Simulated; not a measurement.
# Ce4Ir2B6, r2SCAN: a self-consistent calculation at fixed positions

Program: an electronic-structure code (development build), plane waves with its own PAW datasets. The cell is a known structure type with other elements put in, at an estimated volume. It was generated, and needn't be a real material.

## Input

Lengths are in Å, energies in eV and positions fractional. Keys for the starting density, mixing and convergence are left out.

```yaml
crystal:
  lattice:
    - [7.495554, 0.0, 0.0]
    - [-3.747777, 6.49134, 0.0]
    - [0.0, 0.0, 3.88189]
  atoms:
    - { symbol: Ce, position: [0.0, 0.0, 0.0] }
    - { symbol: Ce, position: [0.5, 0.0, 0.0] }
    - { symbol: Ce, position: [0.5, 0.5, 0.0] }
    - { symbol: Ce, position: [0.0, 0.5, 0.0] }
    - { symbol: Ir, position: [0.3333, 0.6667, 0.5] }
    - { symbol: Ir, position: [0.6666, 0.3333, 0.5] }
    - { symbol: B, position: [0.1702, 0.3403, 0.5] }
    - { symbol: B, position: [0.8299, 0.1702, 0.5] }
    - { symbol: B, position: [0.6597, 0.8299, 0.5] }
    - { symbol: B, position: [0.8298, 0.6597, 0.5] }
    - { symbol: B, position: [0.1701, 0.8298, 0.5] }
    - { symbol: B, position: [0.3403, 0.1701, 0.5] }
kpoints:
  mp_grid: { grid: [3, 3, 5], shift: [0.0, 0.0, 0.5] }
magnetization:
  spin_polarized: false
scf:
  occupations: { method: fermi_dirac, width: 0.0243 }
  lower_state_search: standard
hamiltonian:
  pseudopotentials: { kind: paw }
  xc: r2scan
basis:
  ecutwfc: 500
```

## Result

- Free energy: -51199.3628 eV per cell, -4266.6136 eV per atom (its zero depends on the PAW datasets)
- Energy extrapolated to zero smearing: -51199.3450 eV per cell
- Valence electrons: 100
- k-points at the start of the run: 15
- Spin: not polarised

Electrons near each atom are the smooth valence density's integral over a sphere (radii in Å: Ce 1.40, Ir 1.40, B 1.15). The spheres may overlap, only waves up to 11 Å⁻¹ are summed, and the values aren't ionic charges.

| Atom | Electrons |
|---|---|
| Ce 1 | 9.26 |
| Ce 2 | 9.44 |
| Ce 3 | 9.44 |
| Ce 4 | 9.44 |
| Ir 5 | 16.50 |
| Ir 6 | 16.50 |
| B 7 | 2.70 |
| B 8 | 2.70 |
| B 9 | 2.70 |
| B 10 | 2.70 |
| B 11 | 2.70 |
| B 12 | 2.70 |

Long-wave Fourier components of the smooth valence density, as its integral over the cell times exp(-iG·r), in electrons:

| h k l | d, Å | Re | Im |
|---|---|---|---|
| 1 0 0 | 6.491 | -12.9 | 0.00 |
| 1 -1 0 | 6.491 | -12.9 | 0.00 |
| 0 1 0 | 6.491 | -12.9 | 0.00 |
| 0 0 1 | 3.882 | -9.78 | 0.00 |
| 2 -1 0 | 3.748 | 20.2 | 0.02 |
| 1 1 0 | 3.748 | 20.2 | 0.01 |
| 1 -2 0 | 3.748 | 20.2 | 0.01 |
| 1 0 1 | 3.332 | 9.69 | 0.00 |
| 1 0 -1 | 3.332 | 9.69 | 0.00 |
| 1 -1 1 | 3.332 | 9.69 | 0.00 |
| 1 -1 -1 | 3.332 | 9.69 | 0.00 |
| 0 1 1 | 3.332 | 9.68 | 0.00 |
| 0 1 -1 | 3.332 | 9.68 | 0.00 |
| 2 0 0 | 3.246 | 5.15 | -0.01 |

This state isn't known to be the ground state.
